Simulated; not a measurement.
# P2I4, a composed functional: a self-consistent calculation at fixed positions

Program: an electronic-structure code (development build), plane waves with its own PAW datasets. The cell is disordered. It was generated, and needn't be a real material.

## Input

Lengths are in Å, energies in eV and positions fractional. Keys for the starting density, mixing and convergence are left out.

```yaml
crystal:
  lattice:
    - [5.13511, 0.392058, 4.02811]
    - [0.377465, 6.828935, 0.796433]
    - [-1.1291, 0.346586, 6.071573]
  atoms:
    - { symbol: P, position: [0.491013, 0.354811, 0.484172] }
    - { symbol: P, position: [0.139741, 0.288903, 0.042197] }
    - { symbol: I, position: [0.773699, 0.737999, 0.112461] }
    - { symbol: I, position: [0.711399, 0.255986, 0.893298] }
    - { symbol: I, position: [0.033345, 0.88745, 0.457913] }
    - { symbol: I, position: [0.400655, 0.738178, 0.823739] }
kpoints:
  mp_grid: { grid: [3, 3, 4], shift: [0.0, 0.0, 0.5] }
magnetization:
  spin_polarized: false
scf:
  occupations: { method: fermi_dirac }
  lower_state_search: "off"
hamiltonian:
  pseudopotentials: { kind: paw }
  xc:
    exchange: { pbe: { weight: 1.0, kappa: 0.562, mu: 0.2728 } }
    correlation: pbe
basis:
  ecutwfc: 420
```

## Result

- Free energy: -31716.4704 eV per cell, -5286.0784 eV per atom (its zero depends on the PAW datasets)
- Energy extrapolated to zero smearing: -31716.3276 eV per cell
- Valence electrons: 78
- k-points at the start of the run: 18
- Spin: not polarised

Electrons near each atom are the smooth valence density's integral over a sphere (radii in Å: P 1.39, I 1.40). The spheres may overlap, only waves up to 11 Å⁻¹ are summed, and the values aren't ionic charges.

| Atom | Electrons |
|---|---|
| P 1 | 3.65 |
| P 2 | 3.64 |
| I 3 | 14.88 |
| I 4 | 14.87 |
| I 5 | 14.90 |
| I 6 | 14.89 |

Long-wave Fourier components of the smooth valence density, as its integral over the cell times exp(-iG·r), in electrons:

| h k l | d, Å | Re | Im |
|---|---|---|---|
| 0 1 0 | 6.753 | 5.24 | 17.8 |
| 1 0 0 | 5.751 | -0.21 | 13.8 |
| 0 0 1 | 5.455 | 14.3 | 7.30 |
| 1 0 1 | 5.332 | -7.46 | 0.54 |
| 1 1 0 | 4.649 | 19.0 | 1.03 |
| 1 1 1 | 4.645 | -2.15 | 10.2 |
| 0 1 1 | 4.443 | -3.91 | -5.88 |
| 1 -1 0 | 4.151 | 4.66 | -5.36 |
| 0 1 -1 | 4.069 | -15.6 | -0.30 |
| 1 -1 1 | 3.839 | -21.2 | -9.91 |
| 0 2 0 | 3.377 | -33.4 | 11.4 |
| 1 0 -1 | 3.288 | -17.0 | 27.8 |
| 2 0 1 | 3.207 | -30.5 | 6.32 |
| 1 2 1 | 3.141 | -3.88 | -11.9 |

This state isn't known to be the ground state.
